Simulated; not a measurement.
# Au2Rb2Se2, r2SCAN50: a self-consistent calculation at fixed positions

Program: an electronic-structure code (development build), plane waves with its own PAW datasets. The cell matches entry 8103428 of the Crystallography Open Database, at 1.030 times its volume per atom.

## Input

Lengths are in Å, energies in eV and positions fractional. Keys for the starting density, mixing and convergence are left out.

```yaml
crystal:
  lattice:
    - [3.424344, 4.206965, 0.0]
    - [3.424344, -4.206965, 0.0]
    - [0.0, 0.0, -6.810314]
  atoms:
    - { symbol: Au, position: [0.0, 0.0, 0.0] }
    - { symbol: Au, position: [0.0, 0.0, 0.5] }
    - { symbol: Rb, position: [0.369, 0.631, 0.75] }
    - { symbol: Rb, position: [0.631, 0.369, 0.25] }
    - { symbol: Se, position: [0.7933, 0.2067, 0.75] }
    - { symbol: Se, position: [0.2067, 0.7933, 0.25] }
kpoints:
  mp_grid: { grid: [2, 2, 2], shift: [0, 0, 0] }
magnetization:
  spin_polarized: false
scf:
  occupations: { method: fermi_dirac }
hamiltonian:
  pseudopotentials: { kind: paw }
  xc: r2scan50
basis:
  ecutwfc: 500
```

## Result

The hybrid ran on the mesh above. Its free energy and density were then corrected to a 4×4×3 mesh, by adding the change that an r2SCAN run showed between the two meshes.

- Free energy: -43829.3490 eV per cell, -7304.8915 eV per atom (its zero depends on the PAW datasets)
- Valence electrons: 88
- k-points at the start of the run: 6
- Spin: not polarised

Electrons near each atom are the smooth valence density's integral over a sphere (radii in Å: Au 1.40, Rb 1.40, Se 1.40). The spheres may overlap, only waves up to 11 Å⁻¹ are summed, and the values aren't ionic charges.

| Atom | Electrons |
|---|---|
| Au 1 | 17.93 |
| Au 2 | 17.93 |
| Rb 3 | 7.45 |
| Rb 4 | 7.45 |
| Se 5 | 15.19 |
| Se 6 | 15.19 |

Long-wave Fourier components of the smooth valence density, as its integral over the cell times exp(-iG·r), in electrons:

| h k l | d, Å | Re | Im |
|---|---|---|---|
| 0 1 0 | 5.311 | 30.8 | 0.00 |
| 1 0 0 | 5.311 | 30.8 | 0.00 |
| 1 -1 0 | 4.207 | 6.10 | 0.00 |
| 0 1 1 | 4.188 | 16.6 | 0.00 |
| 0 1 -1 | 4.188 | -16.6 | 0.00 |
| 1 0 1 | 4.188 | -16.6 | 0.00 |
| 1 0 -1 | 4.188 | 16.6 | 0.00 |
| 1 -1 1 | 3.579 | -22.5 | 0.00 |
| 1 -1 -1 | 3.579 | 22.5 | 0.00 |
| 1 1 0 | 3.424 | 59.0 | 0.00 |
| 0 0 2 | 3.405 | -7.35 | 0.00 |
| 0 1 2 | 2.867 | 22.4 | 0.00 |
| 0 1 -2 | 2.867 | 22.4 | 0.00 |
| 1 0 2 | 2.867 | 22.4 | 0.00 |

This state isn't known to be the ground state.
